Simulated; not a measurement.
# Ge3SiFe4, PBEsol: a self-consistent calculation at fixed positions

Program: an electronic-structure code (development build), plane waves with its own PAW datasets. The cell is a crystal's, with a point defect. It was generated, and needn't be a real material.

## Input

Lengths are in Å, energies in eV and positions fractional. Keys for the starting density, mixing and convergence are left out.

```yaml
crystal:
  lattice:
    - [4.661007, 0.117071, -0.053663]
    - [0.117071, 4.606747, -0.028482]
    - [-0.053663, -0.028482, 4.618198]
  atoms:
    - { symbol: Ge, position: [0.84297, 0.835428, 0.851844] }
    - { symbol: Si, position: [0.654045, 0.163279, 0.328206] }
    - { symbol: Ge, position: [0.349653, 0.657356, 0.153127] }
    - { symbol: Ge, position: [0.158384, 0.341831, 0.652331] }
    - { symbol: Fe, position: [0.138852, 0.131204, 0.119408] }
    - { symbol: Fe, position: [0.368312, 0.85384, 0.635048] }
    - { symbol: Fe, position: [0.636857, 0.368189, 0.875154] }
    - { symbol: Fe, position: [0.857975, 0.63564, 0.359363] }
kpoints:
  mp_grid: { grid: [4, 4, 4], shift: [0.0, 0.0, 0.0] }
magnetization:
  spin_polarized: false
scf:
  occupations: { method: fermi_dirac, width: 0.0713 }
  lower_state_search: "off"
hamiltonian:
  pseudopotentials: { kind: paw }
  xc: pbesol
basis:
  ecutwfc: 420
```

## Result

- Free energy: -31179.1520 eV per cell, -3897.3940 eV per atom (its zero depends on the PAW datasets)
- Energy extrapolated to zero smearing: -31179.0746 eV per cell
- Valence electrons: 110
- k-points at the start of the run: 36
- Spin: not polarised

Electrons near each atom are the smooth valence density's integral over a sphere (radii in Å: Ge 1.40, Si 1.40, Fe 1.40). The spheres may overlap, only waves up to 11 Å⁻¹ are summed, and the values aren't ionic charges.

| Atom | Electrons |
|---|---|
| Ge 1 | 13.40 |
| Si 2 | 3.65 |
| Ge 3 | 13.47 |
| Ge 4 | 13.36 |
| Fe 5 | 16.15 |
| Fe 6 | 16.07 |
| Fe 7 | 16.22 |
| Fe 8 | 16.15 |

Long-wave Fourier components of the smooth valence density, as its integral over the cell times exp(-iG·r), in electrons:

| h k l | d, Å | Re | Im |
|---|---|---|---|
| 1 0 0 | 4.656 | 3.82 | -7.13 |
| 0 0 1 | 4.617 | 7.83 | 7.30 |
| 0 1 0 | 4.602 | -6.28 | 9.06 |
| 1 1 0 | 3.358 | -3.28 | -15.0 |
| 1 0 -1 | 3.316 | 2.21 | 12.7 |
| 0 1 -1 | 3.278 | -2.78 | -13.3 |
| 1 0 1 | 3.242 | -6.60 | -3.93 |
| 0 1 1 | 3.241 | 9.12 | -5.51 |
| 1 -1 0 | 3.194 | 9.97 | -5.13 |
| 1 1 -1 | 2.748 | 26.1 | 3.73 |
| 1 1 1 | 2.684 | 14.3 | 3.39 |
| 1 -1 -1 | 2.636 | 15.6 | 1.96 |
| 1 -1 1 | 2.617 | 13.1 | -5.97 |
| 2 0 0 | 2.328 | -15.1 | 7.52 |

This state isn't known to be the ground state.
